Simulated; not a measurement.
# Se2Na2Cu2, RPBE with spin-orbit coupling: a self-consistent calculation at fixed positions

Program: an electronic-structure code (development build), plane waves with its own PAW datasets. The cell is a crystal's, with a point defect. It was generated, and needn't be a real material. It carries a charge of -2 e.

## Input

Lengths are in Å, energies in eV and positions fractional. Keys for the starting density, mixing and convergence are left out.

```yaml
crystal:
  lattice:
    - [4.057248, 0.077965, -0.069172]
    - [0.077965, 4.212682, 0.035419]
    - [-0.115062, 0.058916, 6.651958]
  atoms:
    - { symbol: Se, position: [0.24673, 0.259537, 0.698758] }
    - { symbol: Na, position: [0.736938, 0.735993, 0.268243] }
    - { symbol: Na, position: [0.243156, 0.334228, 0.150846] }
    - { symbol: Se, position: [0.796491, 0.773668, 0.78273] }
    - { symbol: Cu, position: [0.795583, 0.237974, 0.452389], spin: 1, spin_axis: [-0.01729, 0.00886, 0.99981] }
    - { symbol: Cu, position: [0.288612, 0.851292, 0.554661], spin: 1, spin_axis: [-0.01729, 0.00886, 0.99981] }
kpoints:
  mp_grid: { grid: [5, 4, 3], shift: [0.0, 0.5, 0.5] }
magnetization:
  noncollinear: true
  spin_orbit: true
scf:
  occupations: { method: fermi_dirac }
hamiltonian:
  pseudopotentials: { kind: paw_fr }
  xc: rpbe
total_charge: -2
basis:
  ecutwfc: 420
```

## Result

- Free energy: -27168.2970 eV per cell, -4528.0495 eV per atom (its zero depends on the PAW datasets)
- Energy extrapolated to zero smearing: -27168.2617 eV per cell
- Valence electrons: 90
- k-points at the start of the run: 60
- Spin: spinor wavefunctions, with every site's spin moment under 0.01 μB

Electrons near each atom are the smooth valence density's integral over a sphere (radii in Å: Se 1.40, Na 1.40, Cu 1.40). The spheres may overlap, only waves up to 11 Å⁻¹ are summed, and the values aren't ionic charges.

| Atom | Electrons |
|---|---|
| Se 1 | 15.67 |
| Na 2 | 8.71 |
| Na 3 | 8.44 |
| Se 4 | 15.22 |
| Cu 5 | 18.72 |
| Cu 6 | 19.28 |

Long-wave Fourier components of the smooth valence density, as the integral over the cell of the density times exp(-iG·r), in electrons:

| h k l | d, Å | Re | Im |
|---|---|---|---|
| 0 0 1 | 6.648 | -31.7 | 14.0 |
| 0 1 0 | 4.210 | 7.75 | -2.36 |
| 1 0 0 | 4.053 | 4.35 | -0.60 |
| 0 1 1 | 3.586 | -18.4 | 12.3 |
| 0 1 -1 | 3.528 | -4.13 | -2.36 |
| 1 0 -1 | 3.516 | -10.7 | -0.12 |
| 1 0 1 | 3.408 | 10.9 | 2.53 |
| 0 0 2 | 3.324 | -4.64 | -7.99 |
| 1 1 0 | 2.977 | -9.49 | -7.22 |
| 1 -1 0 | 2.866 | 6.45 | 2.35 |
| 1 1 -1 | 2.730 | -22.0 | 24.6 |
| 1 1 1 | 2.704 | -23.0 | 6.44 |
| 1 -1 -1 | 2.668 | 18.9 | -6.57 |
| 0 1 2 | 2.632 | 6.04 | -8.85 |

This state isn't known to be the ground state.
